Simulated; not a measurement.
# Si6Ca6, a composed functional: a self-consistent calculation at fixed positions

Program: an electronic-structure code (development build), plane waves with its own PAW datasets. The cell is a slab in vacuum. It was generated, and needn't be a real material.

## Input

Lengths are in Å, energies in eV and positions fractional. Keys for the starting density, mixing and convergence are left out.

```yaml
crystal:
  lattice:
    - [5.859506, 0.0, 0.0]
    - [0.122331, 3.737566, 0.0]
    - [0.0, 0.0, 28.26503674]
  atoms:
    - { symbol: Si, position: [0.878562, 0.761855, 0.40362844] }
    - { symbol: Si, position: [0.554004, 0.769671, 0.55167402] }
    - { symbol: Si, position: [0.261874, 0.767392, 0.69927511] }
    - { symbol: Si, position: [0.641421, 0.258486, 0.38049878] }
    - { symbol: Si, position: [0.310478, 0.242182, 0.528719] }
    - { symbol: Si, position: [0.009191, 0.278132, 0.67940644] }
    - { symbol: Ca, position: [0.669918, 0.754468, 0.30072489] }
    - { symbol: Ca, position: [0.360902, 0.771538, 0.44676492] }
    - { symbol: Ca, position: [0.054021, 0.741706, 0.59404249] }
    - { symbol: Ca, position: [0.141355, 0.249135, 0.34260307] }
    - { symbol: Ca, position: [0.832468, 0.269223, 0.49240368] }
    - { symbol: Ca, position: [0.517845, 0.26164, 0.63699216] }
kpoints:
  mp_grid: { grid: [3, 5, 1], shift: [0.5, 0.5, 0.0] }
magnetization:
  spin_polarized: false
scf:
  occupations: { method: fermi_dirac }
  lower_state_search: "off"
hamiltonian:
  pseudopotentials: { kind: paw }
  xc: { exchange: r2scan, correlation: pbesol }
efield:
  axis: 3
  dipole_correction: true
  amplitude: 0.08
basis:
  ecutwfc: 500
```

## Result

- Free energy: -14802.0117 eV per cell, -1233.5010 eV per atom (its zero depends on the PAW datasets)
- Energy extrapolated to zero smearing: -14801.9298 eV per cell
- Valence electrons: 84
- k-points at the start of the run: 8
- Spin: not polarised

Electrons near each atom are the smooth valence density's integral over a sphere (radii in Å: Si 1.40, Ca 1.40). The spheres may overlap, only waves up to 11 Å⁻¹ are summed, and the values aren't ionic charges.

| Atom | Electrons |
|---|---|
| Si 1 | 3.45 |
| Si 2 | 3.45 |
| Si 3 | 3.15 |
| Si 4 | 3.45 |
| Si 5 | 3.47 |
| Si 6 | 3.22 |
| Ca 7 | 8.40 |
| Ca 8 | 8.47 |
| Ca 9 | 8.47 |
| Ca 10 | 8.43 |
| Ca 11 | 8.47 |
| Ca 12 | 8.45 |

Long-wave Fourier components of the smooth valence density, as its integral over the cell times exp(-iG·r), in electrons:

| h k l | d, Å | Re | Im |
|---|---|---|---|
| 0 0 1 | 28.265 | -59.1 | -4.03 |
| 0 0 2 | 14.133 | 10.5 | 1.59 |
| 0 0 3 | 9.422 | 16.6 | 4.11 |
| 0 0 4 | 7.066 | -9.51 | -4.45 |
| 1 0 0 | 5.856 | -1.20 | -0.78 |
| 1 0 1 | 5.735 | 6.55 | 1.49 |
| 1 0 -1 | 5.735 | -5.85 | 0.80 |
| 0 0 5 | 5.653 | -7.31 | -3.12 |
| 1 0 2 | 5.410 | -2.27 | -0.22 |
| 1 0 -2 | 5.410 | 3.96 | -1.12 |
| 1 0 3 | 4.974 | -4.65 | -2.24 |
| 1 0 -3 | 4.974 | 3.90 | -2.80 |
| 0 0 6 | 4.711 | 10.7 | 11.6 |
| 1 0 4 | 4.509 | 3.42 | 1.43 |

This state isn't known to be the ground state.
